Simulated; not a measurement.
# F6AuO2Mo, a composed functional: a self-consistent calculation at fixed positions

Program: an electronic-structure code (development build), plane waves with its own PAW datasets. The cell is a crystal's, with a point defect. It was generated, and needn't be a real material.

## Input

Lengths are in Å, energies in eV and positions fractional. Keys for the starting density, mixing and convergence are left out.

```yaml
crystal:
  lattice:
    - [5.37145, -0.081195, 0.129373]
    - [-1.214637, 5.273081, 0.008245]
    - [0.085055, -1.062376, 5.278432]
  atoms:
    - { symbol: F, position: [0.3251, 0.964893, 0.217784] }
    - { symbol: F, position: [0.69743, 0.058969, 0.795452] }
    - { symbol: Au, position: [0.00179, 0.986294, 0.007205] }
    - { symbol: F, position: [0.217132, 0.342972, 0.894786] }
    - { symbol: F, position: [0.763356, 0.69792, 0.080456] }
    - { symbol: O, position: [0.460886, 0.576635, 0.432707] }
    - { symbol: O, position: [0.542898, 0.424141, 0.573424] }
    - { symbol: F, position: [0.078507, 0.788869, 0.676408] }
    - { symbol: F, position: [0.909104, 0.221002, 0.319968] }
    - { symbol: Mo, position: [0.802957, 0.799744, 0.473518] }
kpoints:
  mp_grid: { grid: [4, 4, 4], shift: [0.5, 0.0, 0.5] }
magnetization:
  spin_polarized: false
scf:
  occupations: { method: fermi_dirac, width: 0.0116 }
  lower_state_search: "off"
hamiltonian:
  pseudopotentials: { kind: paw }
  xc:
    exchange: { pbe: { weight: 1.0, kappa: 1.025, mu: 0.117 } }
    correlation: pbe
basis:
  ecutwfc: 420
```

## Result

- Free energy: -23763.2047 eV per cell, -2376.3205 eV per atom (its zero depends on the PAW datasets)
- Energy extrapolated to zero smearing: -23763.2017 eV per cell
- Valence electrons: 87
- k-points at the start of the run: 32
- Spin: not polarised

Electrons near each atom are the smooth valence density's integral over a sphere (radii in Å: F 0.96, Au 1.40, O 0.95, Mo 1.40). The spheres may overlap, only waves up to 11 Å⁻¹ are summed, and the values aren't ionic charges.

| Atom | Electrons |
|---|---|
| F 1 | 6.58 |
| F 2 | 6.61 |
| Au 3 | 18.23 |
| F 4 | 6.54 |
| F 5 | 6.74 |
| O 6 | 5.68 |
| O 7 | 5.56 |
| F 8 | 6.75 |
| F 9 | 6.62 |
| Mo 10 | 12.66 |

Long-wave Fourier components of the smooth valence density, as its integral over the cell times exp(-iG·r), in electrons:

| h k l | d, Å | Re | Im |
|---|---|---|---|
| 0 0 1 | 5.282 | 3.68 | -1.73 |
| 1 0 0 | 5.218 | 16.7 | 10.9 |
| 0 1 0 | 5.159 | 18.9 | 11.1 |
| 1 -1 0 | 4.196 | 29.5 | 0.04 |
| 0 1 -1 | 4.100 | 14.2 | -4.66 |
| 1 0 -1 | 3.720 | 13.2 | -7.99 |
| 1 0 1 | 3.704 | 16.1 | -7.53 |
| 1 -1 1 | 3.557 | 5.91 | -0.35 |
| 0 1 1 | 3.384 | 16.7 | -8.63 |
| 1 1 0 | 3.300 | 10.3 | 6.58 |
| 1 -1 -1 | 3.068 | 5.53 | 1.75 |
| 1 1 -1 | 2.970 | 17.3 | -3.81 |
| 1 1 1 | 2.655 | -20.3 | -0.93 |
| 0 0 2 | 2.641 | 10.1 | 2.20 |

This state isn't known to be the ground state.
